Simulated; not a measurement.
# Ni2Hf4, r2SCAN +U: a self-consistent calculation at fixed positions

Program: an electronic-structure code (development build), plane waves with its own PAW datasets. The cell matches entry 1524523 of the Crystallography Open Database, at 0.977 times its volume per atom.

## Input

Lengths are in Å, energies in eV and positions fractional. Keys for the starting density, mixing and convergence are left out.

```yaml
crystal:
  lattice:
    - [-3.17810248, 3.17810248, 2.60599441]
    - [3.17810248, -3.17810248, 2.60599441]
    - [3.17810248, 3.17810248, -2.60599441]
  atoms:
    - { symbol: Ni, position: [0.25, 0.25, 0.0] }
    - { symbol: Ni, position: [0.75, 0.75, 0.0] }
    - { symbol: Hf, position: [0.663, 0.163, 0.826] }
    - { symbol: Hf, position: [0.163, 0.337, 0.5] }
    - { symbol: Hf, position: [0.337, 0.837, 0.174] }
    - { symbol: Hf, position: [0.837, 0.663, 0.5] }
kpoints:
  mp_grid: { grid: [5, 5, 4], shift: [0.5, 0.5, 0.0] }
magnetization:
  spin_polarized: false
scf:
  occupations: { method: cold, width: 0.0205 }
  lower_state_search: "off"
hamiltonian:
  pseudopotentials: { kind: paw }
  xc: r2scan
  hubbard:
    projectors: all-electron-ortho-atomic
    sites: [{ species: Ni, l: d, u_eff: 5.91 }]
basis:
  ecutwfc: 500
```

## Result

- Free energy: -74619.0188 eV per cell, -12436.5031 eV per atom (its zero depends on the PAW datasets)
- Energy extrapolated to zero smearing: -74619.0187 eV per cell
- Valence electrons: 140
- k-points at the start of the run: 33
- Spin: not polarised

Electrons near each atom are the smooth valence density's integral over a sphere (radii in Å: Ni 1.38, Hf 1.40). The spheres may overlap, only waves up to 11 Å⁻¹ are summed, and the values aren't ionic charges.

| Atom | Electrons |
|---|---|
| Ni 1 | 18.11 |
| Ni 2 | 18.11 |
| Hf 3 | 23.99 |
| Hf 4 | 23.99 |
| Hf 5 | 23.99 |
| Hf 6 | 23.99 |

Eigenvalues of the Hubbard occupation matrices (for one spin):

- Ni 1 3d: 0.84 0.89 0.92 0.93 0.93
- Ni 2 3d: 0.84 0.89 0.92 0.93 0.93

Long-wave Fourier components of the smooth valence density, as its integral over the cell times exp(-iG·r), in electrons:

| h k l | d, Å | Re | Im |
|---|---|---|---|
| 0 0 1 | 4.495 | 8.57 | 0.00 |
| 1 -1 0 | 4.495 | 8.58 | 0.00 |
| 1 -1 1 | 3.178 | -4.89 | 0.00 |
| 1 -1 -1 | 3.178 | -4.89 | 0.00 |
| 1 1 -1 | 2.606 | 37.0 | 0.00 |
| 0 1 1 | 2.496 | 45.8 | 0.00 |
| 0 1 -2 | 2.496 | -45.8 | 0.00 |
| 1 0 1 | 2.496 | -45.8 | 0.00 |
| 1 0 -2 | 2.496 | 45.8 | 0.00 |
| 1 -2 0 | 2.496 | -45.8 | 0.00 |
| 1 -2 1 | 2.496 | 45.8 | 0.00 |
| 2 -1 0 | 2.496 | 45.8 | 0.00 |
| 2 -1 -1 | 2.496 | -45.8 | 0.00 |
| 0 2 -1 | 2.254 | -38.0 | 0.00 |

This state isn't known to be the ground state.
